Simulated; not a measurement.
# RuNaO2, a composed functional: a self-consistent calculation at fixed positions

Program: an electronic-structure code (development build), plane waves with its own PAW datasets. The cell matches entry 4343904 of the Crystallography Open Database, at 1.004 times its volume per atom.

## Input

Lengths are in Å, energies in eV and positions fractional. Keys for the starting density, mixing and convergence are left out.

```yaml
crystal:
  lattice:
    - [1.51130717, 0.87255658, 5.50530586]
    - [-1.51130717, 0.87255658, 5.50530586]
    - [0.0, -1.74510314, 5.50530586]
  atoms:
    - { symbol: Ru, position: [0.5, 0.5, 0.5] }
    - { symbol: Na, position: [0.0, 0.0, 0.0] }
    - { symbol: O, position: [0.235, 0.235, 0.235] }
    - { symbol: O, position: [0.765, 0.765, 0.765] }
kpoints:
  mp_grid: { grid: [7, 7, 7], shift: [0.0, 0.0, 0.0] }
magnetization:
  spin_polarized: false
scf:
  occupations: { method: fermi_dirac }
  lower_state_search: "off"
hamiltonian:
  pseudopotentials: { kind: paw }
  xc: { exchange: { b88: 0.14, rpbe: 0.86 }, correlation: lyp }
basis:
  ecutwfc: 420
```

## Result

- Free energy: -8513.8079 eV per cell, -2128.4520 eV per atom (its zero depends on the PAW datasets)
- Energy extrapolated to zero smearing: -8513.7320 eV per cell
- Valence electrons: 37
- k-points at the start of the run: 44
- Spin: not polarised

Electrons near each atom are the smooth valence density's integral over a sphere (radii in Å: Ru 1.40, Na 1.40, O 0.95). The spheres may overlap, only waves up to 11 Å⁻¹ are summed, and the values aren't ionic charges.

| Atom | Electrons |
|---|---|
| Ru 1 | 15.45 |
| Na 2 | 8.47 |
| O 3 | 5.73 |
| O 4 | 5.73 |

Long-wave Fourier components of the smooth valence density, as its integral over the cell times exp(-iG·r), in electrons:

| h k l | d, Å | Re | Im |
|---|---|---|---|
| 1 1 1 | 5.505 | -8.58 | 0.00 |
| 2 2 2 | 2.753 | 8.02 | 0.00 |
| 0 0 1 | 2.585 | -1.32 | 0.00 |
| 1 0 0 | 2.585 | -1.32 | 0.00 |
| 0 1 0 | 2.585 | -1.32 | 0.00 |
| 1 0 1 | 2.495 | 6.44 | 0.00 |
| 0 1 1 | 2.495 | 6.44 | 0.00 |
| 1 1 0 | 2.495 | 6.44 | 0.00 |
| 1 1 2 | 2.211 | 18.9 | 0.00 |
| 2 1 1 | 2.211 | 18.9 | 0.00 |
| 1 2 1 | 2.211 | 18.9 | 0.00 |
| 2 1 2 | 2.052 | 2.09 | 0.00 |
| 1 2 2 | 2.052 | 2.09 | 0.00 |
| 2 2 1 | 2.052 | 2.09 | 0.00 |

This state isn't known to be the ground state.
